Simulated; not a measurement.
# LuZr6Si6, r2SCAN: a self-consistent calculation at fixed positions

Program: an electronic-structure code (development build), plane waves with its own PAW datasets. The cell is a known structure type with other elements put in, at an estimated volume. It was generated, and needn't be a real material.

## Input

Lengths are in Å, energies in eV and positions fractional. Keys for the starting density, mixing and convergence are left out.

```yaml
crystal:
  lattice:
    - [5.250963, 0.0, 0.0]
    - [-2.625481, 4.547471, 0.0]
    - [0.0, 0.0, 8.19715]
  atoms:
    - { symbol: Lu, position: [0.0, 0.0, 0.0] }
    - { symbol: Zr, position: [0.5, 0.0, 0.2486] }
    - { symbol: Zr, position: [0.5, 0.5, 0.2486] }
    - { symbol: Zr, position: [0.0, 0.5, 0.2486] }
    - { symbol: Zr, position: [0.0, 0.5, 0.7514] }
    - { symbol: Zr, position: [0.5, 0.5, 0.7514] }
    - { symbol: Zr, position: [0.5, 0.0, 0.7514] }
    - { symbol: Si, position: [0.3333, 0.6667, 0.5] }
    - { symbol: Si, position: [0.6666, 0.3333, 0.5] }
    - { symbol: Si, position: [0.3333, 0.6667, 0.0] }
    - { symbol: Si, position: [0.6666, 0.3333, 0.0] }
    - { symbol: Si, position: [0.0, 0.0, 0.3404] }
    - { symbol: Si, position: [0.0, 0.0, 0.6596] }
kpoints:
  mp_grid: { grid: [4, 4, 3], shift: [0.0, 0.0, 0.0] }
magnetization:
  spin_polarized: false
scf:
  occupations: { method: fermi_dirac, width: 0.0181 }
  lower_state_search: "off"
hamiltonian:
  pseudopotentials: { kind: paw }
  xc: r2scan
basis:
  ecutwfc: 500
```

## Result

- Free energy: -43743.1444 eV per cell, -3364.8573 eV per atom (its zero depends on the PAW datasets)
- Energy extrapolated to zero smearing: -43743.1354 eV per cell
- Valence electrons: 121
- k-points at the start of the run: 14
- Spin: not polarised

Electrons near each atom are the smooth valence density's integral over a sphere (radii in Å: Lu 1.40, Zr 1.40, Si 1.40). The spheres may overlap, only waves up to 11 Å⁻¹ are summed, and the values aren't ionic charges.

| Atom | Electrons |
|---|---|
| Lu 1 | 23.10 |
| Zr 2 | 10.97 |
| Zr 3 | 10.97 |
| Zr 4 | 10.97 |
| Zr 5 | 10.97 |
| Zr 6 | 10.97 |
| Zr 7 | 10.97 |
| Si 8 | 3.85 |
| Si 9 | 3.85 |
| Si 10 | 4.08 |
| Si 11 | 4.08 |
| Si 12 | 3.63 |
| Si 13 | 3.63 |

Long-wave Fourier components of the smooth valence density, as its integral over the cell times exp(-iG·r), in electrons:

| h k l | d, Å | Re | Im |
|---|---|---|---|
| 0 0 1 | 8.197 | 20.4 | 0.00 |
| 0 1 0 | 4.548 | 3.43 | 0.00 |
| 1 0 0 | 4.548 | 3.43 | 0.00 |
| 1 -1 0 | 4.548 | 3.43 | 0.00 |
| 0 0 2 | 4.099 | -22.2 | 0.00 |
| 0 1 1 | 3.977 | 17.5 | 0.00 |
| 0 1 -1 | 3.977 | 17.5 | 0.00 |
| 1 0 1 | 3.977 | 17.5 | 0.00 |
| 1 0 -1 | 3.977 | 17.5 | 0.00 |
| 1 -1 1 | 3.977 | 17.5 | 0.00 |
| 1 -1 -1 | 3.977 | 17.5 | 0.00 |
| 0 1 2 | 3.045 | 26.3 | 0.00 |
| 0 1 -2 | 3.045 | 26.3 | 0.00 |
| 1 0 2 | 3.045 | 26.3 | 0.00 |

This state isn't known to be the ground state.
